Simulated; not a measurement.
# Ba2S6Er2, PBE: a self-consistent calculation at fixed positions

Program: an electronic-structure code (development build), plane waves with its own PAW datasets. The cell is a known structure type with other elements put in, then strained and with its atoms displaced. It was generated, and needn't be a real material.

## Input

Lengths are in Å, energies in eV and positions fractional. Keys for the starting density, mixing and convergence are left out.

```yaml
crystal:
  lattice:
    - [7.061839, 0.06129, 0.018618]
    - [-3.477841, 5.942842, -0.044615]
    - [0.015621, -0.034205, 6.099417]
  atoms:
    - { symbol: Ba, position: [0.335155, 0.657195, 0.742984] }
    - { symbol: Ba, position: [0.66512, 0.338913, 0.243808] }
    - { symbol: S, position: [0.16641, 0.332359, 0.257461] }
    - { symbol: S, position: [0.818585, 0.159072, 0.755974] }
    - { symbol: S, position: [0.673569, 0.818301, 0.25198] }
    - { symbol: S, position: [0.82801, 0.683144, 0.75362] }
    - { symbol: S, position: [0.174007, 0.849774, 0.274538] }
    - { symbol: S, position: [0.323845, 0.149392, 0.754416] }
    - { symbol: Er, position: [0.994565, 0.987734, 0.990755] }
    - { symbol: Er, position: [0.000146, 0.995632, 0.509607] }
kpoints:
  mp_grid: { grid: [3, 3, 3], shift: [0.5, 0.0, 0.5] }
magnetization:
  spin_polarized: false
scf:
  occupations: { method: fermi_dirac }
  lower_state_search: "off"
hamiltonian:
  pseudopotentials: { kind: paw }
  xc: pbe
basis:
  ecutwfc: 420
```

## Result

- Free energy: -41497.6651 eV per cell, -4149.7665 eV per atom (its zero depends on the PAW datasets)
- Energy extrapolated to zero smearing: -41497.2130 eV per cell
- Valence electrons: 100
- k-points at the start of the run: 14
- Spin: not polarised

Electrons near each atom are the smooth valence density's integral over a sphere (radii in Å: Ba 1.40, S 1.32, Er 1.40). The spheres may overlap, only waves up to 11 Å⁻¹ are summed, and the values aren't ionic charges.

| Atom | Electrons |
|---|---|
| Ba 1 | 7.28 |
| Ba 2 | 7.28 |
| S 3 | 5.30 |
| S 4 | 5.32 |
| S 5 | 5.34 |
| S 6 | 5.50 |
| S 7 | 5.37 |
| S 8 | 5.38 |
| Er 9 | 20.51 |
| Er 10 | 20.55 |

Long-wave Fourier components of the smooth valence density, as its integral over the cell times exp(-iG·r), in electrons:

| h k l | d, Å | Re | Im |
|---|---|---|---|
| 1 0 0 | 6.126 | 36.2 | 0.81 |
| 0 0 1 | 6.099 | -0.67 | 2.35 |
| 1 -1 0 | 6.032 | 38.3 | -1.66 |
| 0 1 0 | 5.973 | 37.0 | 2.48 |
| 1 0 -1 | 4.325 | -2.62 | -0.04 |
| 1 0 1 | 4.319 | 2.00 | 3.70 |
| 1 -1 1 | 4.311 | -3.05 | 1.28 |
| 0 1 -1 | 4.292 | 2.71 | -2.96 |
| 1 -1 -1 | 4.267 | 3.38 | -1.97 |
| 0 1 1 | 4.243 | -3.08 | 2.84 |
| 2 -1 0 | 3.530 | 33.9 | -0.11 |
| 1 1 0 | 3.495 | 33.6 | 1.75 |
| 1 -2 0 | 3.442 | 33.2 | -5.56 |
| 2 0 0 | 3.063 | 16.5 | 0.70 |

This state isn't known to be the ground state.
